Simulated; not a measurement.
# SrMgC8, r2SCAN: a self-consistent calculation at fixed positions

Program: an electronic-structure code (development build), plane waves with its own PAW datasets. The cell is a known structure type with other elements put in, then strained and with its atoms displaced. It was generated, and needn't be a real material.

## Input

Lengths are in Å, energies in eV and positions fractional. Keys for the starting density, mixing and convergence are left out.

```yaml
crystal:
  lattice:
    - [4.963485, -0.109808, 0.066547]
    - [-2.576838, 4.270095, -0.087494]
    - [0.137471, -2.879813, 5.439105]
  atoms:
    - { symbol: Sr, position: [0.997878, 0.01266, 0.01219] }
    - { symbol: Mg, position: [0.480837, 0.99821, 0.499949] }
    - { symbol: C, position: [0.230127, 0.487033, 0.719395] }
    - { symbol: C, position: [0.747403, 0.490656, 0.263651] }
    - { symbol: C, position: [0.421605, 0.33582, 0.740916] }
    - { symbol: C, position: [0.380171, 0.795311, 0.710396] }
    - { symbol: C, position: [0.943894, 0.310145, 0.731346] }
    - { symbol: C, position: [0.631569, 0.66903, 0.256739] }
    - { symbol: C, position: [0.069976, 0.6782, 0.296626] }
    - { symbol: C, position: [0.59002, 0.240713, 0.293283] }
kpoints:
  mp_grid: { grid: [5, 5, 4], shift: [0.0, 0.0, 0.0] }
magnetization:
  spin_polarized: false
scf:
  occupations: { method: tetrahedron }
  lower_state_search: "off"
hamiltonian:
  pseudopotentials: { kind: paw }
  xc: r2scan
basis:
  ecutwfc: 500
```

## Result

- Free energy: -7471.7023 eV per cell, -747.1702 eV per atom (its zero depends on the PAW datasets)
- Valence electrons: 52
- k-points at the start of the run: 51
- Spin: not polarised

Electrons near each atom are the smooth valence density's integral over a sphere (radii in Å: Sr 1.40, Mg 1.40, C 1.06). The spheres may overlap, only waves up to 11 Å⁻¹ are summed, and the values aren't ionic charges.

| Atom | Electrons |
|---|---|
| Sr 1 | 8.07 |
| Mg 2 | 11.01 |
| C 3 | 5.18 |
| C 4 | 5.77 |
| C 5 | 3.68 |
| C 6 | 4.03 |
| C 7 | 4.21 |
| C 8 | 4.02 |
| C 9 | 4.08 |
| C 10 | 4.44 |

Long-wave Fourier components of the smooth valence density, as its integral over the cell times exp(-iG·r), in electrons:

| h k l | d, Å | Re | Im |
|---|---|---|---|
| 0 0 1 | 5.400 | -5.76 | -0.52 |
| 1 -1 0 | 4.171 | -5.47 | -1.73 |
| 0 1 -1 | 4.101 | -5.84 | -1.14 |
| 1 0 0 | 4.069 | -5.57 | -0.76 |
| 1 -1 1 | 3.897 | 4.79 | 0.41 |
| 1 0 -1 | 3.709 | 3.93 | 1.75 |
| 0 1 0 | 3.699 | 4.16 | -0.90 |
| 0 1 -2 | 2.956 | 18.9 | 1.15 |
| 1 0 1 | 2.927 | 19.8 | 1.40 |
| 1 -1 -1 | 2.915 | 21.4 | 2.48 |
| 0 0 2 | 2.700 | -4.39 | -0.30 |
| 1 -1 2 | 2.646 | 2.38 | -0.56 |
| 1 0 -2 | 2.552 | 1.13 | -0.99 |
| 0 1 1 | 2.538 | 0.92 | -0.29 |

This state isn't known to be the ground state.
